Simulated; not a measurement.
# CCl4, r2SCAN: a self-consistent calculation at fixed positions

Program: an electronic-structure code (development build), plane waves with its own PAW datasets. The system is an isolated atom, molecule or cluster in a periodic box.

## Input

Lengths are in Å, energies in eV and positions fractional. Keys for the starting density, mixing and convergence are left out.

```yaml
crystal:
  lattice:
    - [11.245304, 0.0, 0.0]
    - [0.0, 10.908911, 0.0]
    - [0.0, 0.0, 11.037594]
  atoms:
    - { symbol: C, position: [0.504819205, 0.476003419, 0.447807392] }
    - { symbol: Cl, position: [0.37130061, 0.382750231, 0.433714942] }
    - { symbol: Cl, position: [0.62869939, 0.411638038, 0.378287898] }
    - { symbol: Cl, position: [0.473666902, 0.617249769, 0.397185774] }
    - { symbol: Cl, position: [0.526418124, 0.488721275, 0.621712102] }
kpoints:
  mp_grid: { grid: [1, 1, 1], shift: [0.0, 0.0, 0.0] }
magnetization:
  spin_polarized: false
scf:
  occupations: { method: fixed }
  lower_state_search: "off"
hamiltonian:
  pseudopotentials: { kind: paw }
  xc: r2scan
basis:
  ecutwfc: 500
```

## Result

- Free energy: -4586.5038 eV per cell, -917.3008 eV per atom (its zero depends on the PAW datasets)
- Valence electrons: 32
- k-points at the start of the run: 1
- Spin: not polarised

Electrons near each atom are the smooth valence density's integral over a sphere (radii in Å: C 1.06, Cl 1.28). The spheres may overlap, only waves up to 11 Å⁻¹ are summed, and the values aren't ionic charges.

| Atom | Electrons |
|---|---|
| C 1 | 4.12 |
| Cl 2 | 6.29 |
| Cl 3 | 6.36 |
| Cl 4 | 6.46 |
| Cl 5 | 6.20 |

Long-wave Fourier components of the smooth valence density, as its integral over the cell times exp(-iG·r), in electrons:

| h k l | d, Å | Re | Im |
|---|---|---|---|
| 1 0 0 | 11.245 | -26.1 | 0.10 |
| 0 0 1 | 11.038 | -24.5 | -7.77 |
| 0 1 0 | 10.909 | -25.8 | -4.54 |
| 1 0 1 | 7.877 | 19.9 | 6.14 |
| 1 0 -1 | 7.877 | 20.0 | -4.46 |
| 1 1 0 | 7.830 | 21.3 | 1.25 |
| 1 -1 0 | 7.830 | 21.1 | -2.92 |
| 0 1 1 | 7.759 | 18.4 | 8.83 |
| 0 1 -1 | 7.759 | 21.0 | -1.41 |
| 1 1 1 | 6.386 | -15.7 | -5.81 |
| 1 1 -1 | 6.386 | -15.8 | 2.16 |
| 1 -1 1 | 6.386 | -16.9 | -0.86 |
| 1 -1 -1 | 6.386 | -16.3 | 4.26 |
| 2 0 0 | 5.623 | 13.5 | -0.19 |

This state isn't known to be the ground state.
